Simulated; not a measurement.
# Ag5Sr, PBE: a self-consistent calculation at fixed positions

Program: an electronic-structure code (development build), plane waves with its own PAW datasets. The cell is a known structure type with other elements put in, at an estimated volume. It was generated, and needn't be a real material.

## Input

Lengths are in Å, energies in eV and positions fractional. Keys for the starting density, mixing and convergence are left out.

```yaml
crystal:
  lattice:
    - [5.624611, 0.0, 0.0]
    - [-2.812306, 4.871061, 0.0]
    - [0.0, 0.0, 4.567538]
  atoms:
    - { symbol: Ag, position: [0.5, 0.0, 0.5] }
    - { symbol: Ag, position: [0.5, 0.5, 0.5] }
    - { symbol: Ag, position: [0.0, 0.5, 0.5] }
    - { symbol: Sr, position: [0.0, 0.0, 0.0] }
    - { symbol: Ag, position: [0.3333, 0.6667, 0.0] }
    - { symbol: Ag, position: [0.6666, 0.3333, 0.0] }
kpoints:
  mp_grid: { grid: [4, 4, 4], shift: [0.0, 0.0, 0.0] }
magnetization:
  spin_polarized: false
scf:
  occupations: { method: tetrahedron }
  lower_state_search: "off"
hamiltonian:
  pseudopotentials: { kind: paw }
  xc: pbe
basis:
  ecutwfc: 420
```

## Result

- Free energy: -41498.0145 eV per cell, -6916.3357 eV per atom (its zero depends on the PAW datasets)
- Valence electrons: 105
- k-points at the start of the run: 21
- Spin: not polarised

Electrons near each atom are the smooth valence density's integral over a sphere (radii in Å: Ag 1.40, Sr 1.40). The spheres may overlap, only waves up to 11 Å⁻¹ are summed, and the values aren't ionic charges.

| Atom | Electrons |
|---|---|
| Ag 1 | 18.14 |
| Ag 2 | 18.15 |
| Ag 3 | 18.15 |
| Sr 4 | 8.01 |
| Ag 5 | 18.15 |
| Ag 6 | 18.15 |

Long-wave Fourier components of the smooth valence density, as its integral over the cell times exp(-iG·r), in electrons:

| h k l | d, Å | Re | Im |
|---|---|---|---|
| 0 1 0 | 4.871 | -25.2 | 0.00 |
| 1 0 0 | 4.871 | -25.2 | -0.01 |
| 1 -1 0 | 4.871 | -25.2 | -0.01 |
| 0 0 1 | 4.567 | -8.95 | 0.00 |
| 0 1 1 | 3.332 | 5.20 | 0.00 |
| 0 1 -1 | 3.332 | 5.20 | 0.00 |
| 1 0 1 | 3.332 | 5.19 | 0.00 |
| 1 0 -1 | 3.332 | 5.19 | 0.00 |
| 1 -1 1 | 3.332 | 5.19 | 0.00 |
| 1 -1 -1 | 3.332 | 5.19 | 0.00 |
| 1 1 0 | 2.812 | 16.2 | 0.01 |
| 1 -2 0 | 2.812 | 16.2 | 0.01 |
| 2 -1 0 | 2.812 | 16.2 | 0.02 |
| 0 2 0 | 2.436 | 24.5 | 0.00 |

This state isn't known to be the ground state.
